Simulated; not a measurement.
# La2NiMg4, revPBE: a self-consistent calculation at fixed positions

Program: an electronic-structure code (development build), plane waves with its own PAW datasets. The cell is a crystal's, with a point defect. It was generated, and needn't be a real material.

## Input

Lengths are in Å, energies in eV and positions fractional. Keys for the starting density, mixing and convergence are left out.

```yaml
crystal:
  lattice:
    - [4.258838, 0.010033, 0.022057]
    - [2.11719, -5.225243, 0.009677]
    - [-0.043628, -0.002194, -8.495207]
  atoms:
    - { symbol: La, position: [0.464748, 0.080402, 0.783812] }
    - { symbol: La, position: [0.483626, 0.935454, 0.220224] }
    - { symbol: Ni, position: [0.248903, 0.445575, 0.257503] }
    - { symbol: Mg, position: [0.191449, 0.672607, 0.909429] }
    - { symbol: Mg, position: [0.927733, 0.289071, 0.427217] }
    - { symbol: Mg, position: [0.81662, 0.280142, 0.059195] }
    - { symbol: Mg, position: [0.145353, 0.674019, 0.571618] }
kpoints:
  mp_grid: { grid: [5, 4, 2], shift: [0.0, 0.0, 0.5] }
magnetization:
  spin_polarized: false
scf:
  occupations: { method: fermi_dirac }
  lower_state_search: "off"
hamiltonian:
  pseudopotentials: { kind: paw }
  xc: revpbe
basis:
  ecutwfc: 420
```

## Result

- Free energy: -26060.1402 eV per cell, -3722.8772 eV per atom (its zero depends on the PAW datasets)
- Energy extrapolated to zero smearing: -26060.0343 eV per cell
- Valence electrons: 80
- k-points at the start of the run: 20
- Spin: not polarised

Electrons near each atom are the smooth valence density's integral over a sphere (radii in Å: La 1.40, Ni 1.38, Mg 1.40). The spheres may overlap, only waves up to 11 Å⁻¹ are summed, and the values aren't ionic charges.

| Atom | Electrons |
|---|---|
| La 1 | 8.21 |
| La 2 | 8.29 |
| Ni 3 | 17.47 |
| Mg 4 | 8.94 |
| Mg 5 | 8.99 |
| Mg 6 | 8.99 |
| Mg 7 | 8.83 |

Long-wave Fourier components of the smooth valence density, as its integral over the cell times exp(-iG·r), in electrons:

| h k l | d, Å | Re | Im |
|---|---|---|---|
| 0 0 1 | 8.495 | 2.75 | -15.8 |
| 0 1 0 | 5.230 | -13.6 | -7.74 |
| 0 1 1 | 4.455 | -9.73 | 11.4 |
| 0 1 -1 | 4.453 | 16.9 | -13.0 |
| 0 0 2 | 4.247 | -7.72 | 3.75 |
| 1 0 0 | 3.951 | 6.74 | -20.1 |
| 1 1 0 | 3.938 | 0.86 | 13.9 |
| 1 0 -1 | 3.596 | -3.54 | 3.91 |
| 1 1 -1 | 3.586 | 5.19 | -5.44 |
| 1 0 1 | 3.569 | -10.8 | 2.76 |
| 1 1 1 | 3.560 | 3.12 | 6.29 |
| 0 1 2 | 3.298 | 2.16 | 0.06 |
| 0 1 -2 | 3.296 | -1.80 | 4.32 |
| 1 0 -2 | 2.907 | 11.3 | 12.9 |

This state isn't known to be the ground state.
